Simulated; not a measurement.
# H2SrPd2, r2SCAN: a self-consistent calculation at fixed positions

Program: an electronic-structure code (development build), plane waves with its own PAW datasets. The cell is a known structure type with other elements put in, then strained and with its atoms displaced. It was generated, and needn't be a real material.

## Input

Lengths are in Å, energies in eV and positions fractional. Keys for the starting density, mixing and convergence are left out.

```yaml
crystal:
  lattice:
    - [2.079437, 3.608954, -0.035563]
    - [-2.113923, 3.628864, -0.058153]
    - [0.024438, -0.058533, 4.459497]
  atoms:
    - { symbol: H, position: [0.334464, 0.359358, 0.122705] }
    - { symbol: H, position: [0.635295, 0.701405, 0.850601] }
    - { symbol: Sr, position: [0.017487, 0.977561, 0.003868] }
    - { symbol: Pd, position: [0.331386, 0.325314, 0.463617] }
    - { symbol: Pd, position: [0.688796, 0.697639, 0.492423] }
kpoints:
  mp_grid: { grid: [5, 5, 4], shift: [0.5, 0.5, 0.5] }
magnetization:
  spin_polarized: false
scf:
  occupations: { method: fermi_dirac }
  lower_state_search: "off"
hamiltonian:
  pseudopotentials: { kind: paw }
  xc: r2scan
basis:
  ecutwfc: 500
```

## Result

- Free energy: -17558.5974 eV per cell, -3511.7195 eV per atom (its zero depends on the PAW datasets)
- Energy extrapolated to zero smearing: -17558.5473 eV per cell
- Valence electrons: 48
- k-points at the start of the run: 50
- Spin: not polarised

Electrons near each atom are the smooth valence density's integral over a sphere (radii in Å: H 0.66, Sr 1.40, Pd 1.40). The spheres may overlap, only waves up to 11 Å⁻¹ are summed, and the values aren't ionic charges.

| Atom | Electrons |
|---|---|
| H 1 | 0.75 |
| H 2 | 0.70 |
| Sr 3 | 8.12 |
| Pd 4 | 17.84 |
| Pd 5 | 17.78 |

Long-wave Fourier components of the smooth valence density, as its integral over the cell times exp(-iG·r), in electrons:

| h k l | d, Å | Re | Im |
|---|---|---|---|
| 0 0 1 | 4.458 | -21.1 | -4.11 |
| 0 1 0 | 3.643 | -5.44 | 1.71 |
| 1 1 0 | 3.618 | -12.4 | 2.59 |
| 1 0 0 | 3.613 | -6.73 | 0.04 |
| 0 1 -1 | 2.852 | 15.2 | -1.64 |
| 1 1 -1 | 2.846 | 15.7 | -3.09 |
| 1 0 -1 | 2.812 | 15.8 | -2.65 |
| 1 0 1 | 2.802 | 10.5 | -0.22 |
| 0 1 1 | 2.790 | 9.49 | 1.07 |
| 1 1 1 | 2.774 | 20.6 | 0.07 |
| 0 0 2 | 2.229 | 19.1 | 4.48 |
| 1 2 0 | 2.099 | 18.2 | -2.94 |
| 1 -1 0 | 2.096 | 19.3 | -0.22 |
| 2 1 0 | 2.082 | 18.2 | -3.18 |

This state isn't known to be the ground state.
